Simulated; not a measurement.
# Ag2O4Fe2, PBEsol +U: a self-consistent calculation at fixed positions

Program: an electronic-structure code (development build), plane waves with its own PAW datasets. The cell matches entry 4331398 of the Crystallography Open Database, at 0.999 times its volume per atom.

## Input

Lengths are in Å, energies in eV and positions fractional. Keys for the starting density, mixing and convergence are left out.

```yaml
crystal:
  lattice:
    - [1.51923759, 0.87712963, 6.195396]
    - [-3.03847518, 1.75425926, 12.39079199]
    - [0.0, -1.75426926, 6.195396]
  atoms:
    - { symbol: Ag, position: [0.0, 0.0, 0.0] }
    - { symbol: Ag, position: [0.0, 0.5, 0.0] }
    - { symbol: O, position: [0.1112, 0.0556, 0.1112] }
    - { symbol: O, position: [0.1112, 0.5556, 0.1112] }
    - { symbol: O, position: [0.8888, 0.4444, 0.8888] }
    - { symbol: O, position: [0.8888, 0.9444, 0.8888] }
    - { symbol: Fe, position: [0.5, 0.25, 0.5], spin: 4.0 }
    - { symbol: Fe, position: [0.5, 0.75, 0.5], spin: 4.0 }
kpoints:
  mp_grid: { grid: [7, 4, 7], shift: [0.0, 0.5, 0.0] }
magnetization:
  spin_polarized: true
scf:
  occupations: { method: fermi_dirac }
  lower_state_search: "off"
hamiltonian:
  pseudopotentials: { kind: paw }
  xc: pbesol
  hubbard:
    projectors: all-electron-ortho-atomic
    sites:
      - { species: Fe, l: d, u_eff: 4.81 }
      - { species: O, l: p, u_eff: 2.29 }
basis:
  ecutwfc: 420
```

## Result

- Free energy: -26174.9021 eV per cell, -3271.8628 eV per atom (its zero depends on the PAW datasets)
- Energy extrapolated to zero smearing: -26174.9018 eV per cell
- Valence electrons: 94
- k-points at the start of the run: 56
- Spin: collinear
- Total spin moment of the cell: about 10.0 μB

Electrons near each atom are the smooth valence density's integral over a sphere (radii in Å: Ag 1.40, O 0.95, Fe 1.40). The spheres may overlap, only waves up to 11 Å⁻¹ are summed, and the values aren't ionic charges. The spin moments are the program's own, from other spheres that don't overlap.

| Atom | Electrons | Spin moment, μB |
|---|---|---|
| Ag 1 | 18.14 | 0.04 |
| Ag 2 | 18.14 | 0.04 |
| O 3 | 5.74 | 0.27 |
| O 4 | 5.74 | 0.27 |
| O 5 | 5.74 | 0.27 |
| O 6 | 5.74 | 0.27 |
| Fe 7 | 15.70 | 4.01 |
| Fe 8 | 15.70 | 4.01 |

Long-wave Fourier components of the smooth valence density, as its integral over the cell times exp(-iG·r), in electrons:

| h k l | d, Å | Re | Im |
|---|---|---|---|
| 1 2 1 | 6.195 | -5.98 | 0.00 |
| 2 4 2 | 3.098 | 39.4 | 0.00 |
| 0 0 1 | 2.605 | 14.4 | 0.00 |
| 1 0 0 | 2.605 | 14.4 | 0.00 |
| 0 2 0 | 2.605 | 14.4 | 0.00 |
| 1 2 0 | 2.532 | 44.6 | 0.00 |
| 0 2 1 | 2.532 | 44.6 | 0.00 |
| 1 0 1 | 2.532 | 44.6 | 0.00 |
| 1 2 2 | 2.290 | 25.0 | 0.00 |
| 2 2 1 | 2.290 | 25.0 | 0.00 |
| 1 4 1 | 2.290 | 25.0 | 0.00 |
| 2 4 1 | 2.148 | -11.8 | 0.00 |
| 1 4 2 | 2.148 | -11.8 | 0.00 |
| 2 2 2 | 2.148 | -11.8 | 0.00 |

This state isn't known to be the ground state.
